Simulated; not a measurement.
# CdSnNa2S4, r2SCAN: a self-consistent calculation at fixed positions

Program: an electronic-structure code (development build), plane waves with its own PAW datasets. The cell is a slab in vacuum. It was generated, and needn't be a real material.

## Input

Lengths are in Å, energies in eV and positions fractional. Keys for the starting density, mixing and convergence are left out.

```yaml
crystal:
  lattice:
    - [6.613592, 0.0, 0.0]
    - [3.32529, 5.637877, 0.0]
    - [0.0, 0.0, 21.27200324]
  atoms:
    - { symbol: Cd, position: [0.70555, 0.251363, 0.57116567] }
    - { symbol: Sn, position: [0.988048, 0.597446, 0.51119959] }
    - { symbol: Na, position: [0.75133, 0.171425, 0.40643231] }
    - { symbol: Na, position: [0.444914, 0.798329, 0.45021721] }
    - { symbol: S, position: [0.275421, 0.534613, 0.59356769] }
    - { symbol: S, position: [0.923675, 0.281102, 0.49321339] }
    - { symbol: S, position: [0.288271, 0.568454, 0.41707681] }
    - { symbol: S, position: [0.667989, 0.859693, 0.54161682] }
kpoints:
  mp_grid: { grid: [3, 3, 1], shift: [0.0, 0.5, 0.0] }
magnetization:
  spin_polarized: false
scf:
  occupations: { method: fermi_dirac }
hamiltonian:
  pseudopotentials: { kind: paw }
  xc: r2scan
basis:
  ecutwfc: 500
```

## Result

- Free energy: -20909.7305 eV per cell, -2613.7163 eV per atom (its zero depends on the PAW datasets)
- Energy extrapolated to zero smearing: -20909.7305 eV per cell
- Valence electrons: 76
- k-points at the start of the run: 5
- Spin: not polarised

Electrons near each atom are the smooth valence density's integral over a sphere (radii in Å: Cd 1.40, Sn 1.40, Na 1.40, S 1.32). The spheres may overlap, only waves up to 11 Å⁻¹ are summed, and the values aren't ionic charges.

| Atom | Electrons |
|---|---|
| Cd 1 | 18.73 |
| Sn 2 | 12.62 |
| Na 3 | 8.25 |
| Na 4 | 8.43 |
| S 5 | 5.26 |
| S 6 | 5.55 |
| S 7 | 5.24 |
| S 8 | 5.64 |

Long-wave Fourier components of the smooth valence density, as the integral over the cell of the density times exp(-iG·r), in electrons:

| h k l | d, Å | Re | Im |
|---|---|---|---|
| 0 0 1 | 21.272 | -69.2 | 3.56 |
| 0 0 2 | 10.636 | 51.1 | -6.54 |
| 0 0 3 | 7.091 | -27.6 | 8.50 |
| 1 1 0 | 5.713 | 15.8 | 11.1 |
| 1 0 0 | 5.697 | -0.80 | 19.2 |
| 0 1 0 | 5.638 | -10.8 | -7.98 |
| 1 1 1 | 5.517 | -16.2 | -8.23 |
| 1 1 -1 | 5.517 | -8.64 | -9.53 |
| 1 0 1 | 5.503 | -4.76 | -17.4 |
| 1 0 -1 | 5.503 | 4.20 | -18.0 |
| 0 1 1 | 5.450 | 14.7 | 3.16 |
| 0 1 -1 | 5.450 | 5.24 | 9.08 |
| 0 0 4 | 5.318 | 5.57 | -9.29 |
| 1 1 2 | 5.033 | 10.4 | 1.82 |

This state isn't known to be the ground state.
